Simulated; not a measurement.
# Sn2Ho2Ti2, PBE +U: a self-consistent calculation at fixed positions

Program: an electronic-structure code (development build), plane waves with its own PAW datasets. The cell is a known structure type with other elements put in, at an estimated volume. It was generated, and needn't be a real material.

## Input

Lengths are in Å, energies in eV and positions fractional. Keys for the starting density, mixing and convergence are left out.

```yaml
crystal:
  lattice:
    - [4.21289504, 0.0, 0.0]
    - [0.0, 4.21289504, 0.0]
    - [0.0, 0.0, 7.92947757]
  atoms:
    - { symbol: Sn, position: [0.25, 0.25, 0.253] }
    - { symbol: Sn, position: [0.75, 0.75, 0.747] }
    - { symbol: Ho, position: [0.25, 0.25, 0.658], spin: 4.0 }
    - { symbol: Ho, position: [0.75, 0.75, 0.342], spin: 4.0 }
    - { symbol: Ti, position: [0.75, 0.25, 0.0], spin: 1.0 }
    - { symbol: Ti, position: [0.25, 0.75, 0.0], spin: 1.0 }
kpoints:
  mp_grid: { grid: [4, 4, 3], shift: [0.0, 0.0, 0.5] }
magnetization:
  spin_polarized: true
scf:
  occupations: { method: cold, width: 0.0572 }
hamiltonian:
  pseudopotentials: { kind: paw }
  xc: pbe
  hubbard: { projectors: atomic, sites: [{ species: Ho, l: f, u_eff: 3.95 }] }
basis:
  ecutwfc: 420
```

## Result

- Free energy: -39688.1200 eV per cell, -6614.6867 eV per atom (its zero depends on the PAW datasets)
- Energy extrapolated to zero smearing: -39688.1184 eV per cell
- Valence electrons: 94
- k-points at the start of the run: 26 (the crystal's symmetry wasn't imposed)
- Spin: collinear
- Total spin moment of the cell: about 7.6 μB

Electrons near each atom are the smooth valence density's integral over a sphere (radii in Å: Sn 1.40, Ho 1.40, Ti 1.40). The spheres may overlap, only waves up to 11 Å⁻¹ are summed, and the values aren't ionic charges. The spin moments are the program's own, from other spheres that don't overlap.

| Atom | Electrons | Spin moment, μB |
|---|---|---|
| Sn 1 | 12.55 | -0.01 |
| Sn 2 | 12.55 | -0.01 |
| Ho 3 | 18.78 | 4.13 |
| Ho 4 | 18.78 | 4.13 |
| Ti 5 | 10.76 | -0.46 |
| Ti 6 | 10.76 | -0.46 |

Long-wave Fourier components of the smooth valence density, as its integral over the cell times exp(-iG·r), in electrons:

| h k l | d, Å | Re | Im |
|---|---|---|---|
| 0 0 1 | 7.929 | 0.45 | 0.00 |
| 0 0 2 | 3.965 | -15.3 | 0.00 |
| 0 1 1 | 3.720 | 6.27 | 0.00 |
| 0 1 -1 | 3.720 | -6.27 | 0.00 |
| 1 0 1 | 3.720 | 6.27 | 0.00 |
| 1 0 -1 | 3.720 | -6.27 | 0.00 |
| 1 1 0 | 2.979 | -28.5 | 0.00 |
| 1 -1 0 | 2.979 | 28.5 | 0.00 |
| 0 1 2 | 2.887 | -23.1 | 0.00 |
| 0 1 -2 | 2.887 | 23.1 | 0.00 |
| 1 0 2 | 2.887 | -23.1 | 0.00 |
| 1 0 -2 | 2.887 | 23.1 | 0.00 |
| 1 1 1 | 2.789 | 27.7 | 0.00 |
| 1 1 -1 | 2.789 | 27.7 | 0.00 |

This state isn't known to be the ground state. An open f shell has many self-consistent states, and a run often ends in a higher one.
